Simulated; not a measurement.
# Au3In3Sm3, PBE: a self-consistent calculation at fixed positions

Program: an electronic-structure code (development build), plane waves with its own PAW datasets. The cell is a crystal's, with a point defect. It was generated, and needn't be a real material.

## Input

Lengths are in Å, energies in eV and positions fractional. Keys for the starting density, mixing and convergence are left out.

```yaml
crystal:
  lattice:
    - [4.067262, 7.07457, -0.081637]
    - [-3.729981, 6.879841, 0.160895]
    - [-0.127081, 0.023977, 4.119676]
  atoms:
    - { symbol: Au, position: [0.370112, 0.287301, 0.910339] }
    - { symbol: Au, position: [0.676357, 0.685077, 0.926094] }
    - { symbol: Au, position: [0.277929, 0.792277, 0.95741] }
    - { symbol: In, position: [0.735718, 0.004397, 0.056931] }
    - { symbol: In, position: [0.057309, 0.241736, 0.969085] }
    - { symbol: Sm, position: [0.572038, 0.432901, 0.530165] }
    - { symbol: Sm, position: [0.383577, 0.995517, 0.499228] }
    - { symbol: Sm, position: [0.997765, 0.585281, 0.532934] }
    - { symbol: In, position: [0.986404, 0.986084, 0.474858] }
kpoints:
  mp_grid: { grid: [3, 3, 5], shift: [0.5, 0.0, 0.0] }
magnetization:
  spin_polarized: false
scf:
  occupations: { method: fermi_dirac }
  lower_state_search: "off"
hamiltonian:
  pseudopotentials: { kind: paw }
  xc: pbe
basis:
  ecutwfc: 420
```

## Result

- Free energy: -80965.6489 eV per cell, -8996.1832 eV per atom (its zero depends on the PAW datasets)
- Energy extrapolated to zero smearing: -80964.4088 eV per cell
- Valence electrons: 144
- k-points at the start of the run: 23
- Spin: not polarised

Electrons near each atom are the smooth valence density's integral over a sphere (radii in Å: Au 1.40, In 1.40, Sm 1.40). The spheres may overlap, only waves up to 11 Å⁻¹ are summed, and the values aren't ionic charges.

| Atom | Electrons |
|---|---|
| Au 1 | 17.98 |
| Au 2 | 17.92 |
| Au 3 | 17.88 |
| In 4 | 11.62 |
| In 5 | 11.58 |
| Sm 6 | 13.65 |
| Sm 7 | 13.81 |
| Sm 8 | 13.72 |
| In 9 | 11.64 |

Long-wave Fourier components of the smooth valence density, as the integral over the cell of the density times exp(-iG·r), in electrons:

| h k l | d, Å | Re | Im |
|---|---|---|---|
| 1 1 0 | 6.970 | -6.11 | -6.75 |
| 1 0 0 | 6.941 | -10.2 | -8.75 |
| 0 1 0 | 6.654 | 6.53 | 6.65 |
| 0 0 1 | 4.114 | 15.3 | 19.6 |
| 2 1 0 | 4.080 | -4.67 | -2.67 |
| 1 2 0 | 3.905 | 23.5 | 4.37 |
| 1 -1 0 | 3.889 | 13.7 | -10.8 |
| 1 0 -1 | 3.617 | -16.5 | 3.80 |
| 0 1 1 | 3.596 | 2.90 | -9.38 |
| 1 1 1 | 3.564 | -3.78 | -10.5 |
| 1 1 -1 | 3.521 | -11.7 | 1.81 |
| 2 2 0 | 3.485 | 8.77 | -1.72 |
| 2 0 0 | 3.471 | 2.24 | 3.91 |
| 1 0 1 | 3.465 | -3.90 | -10.8 |

This state isn't known to be the ground state. Spin polarisation was switched off, and a magnetic state may lie much lower.
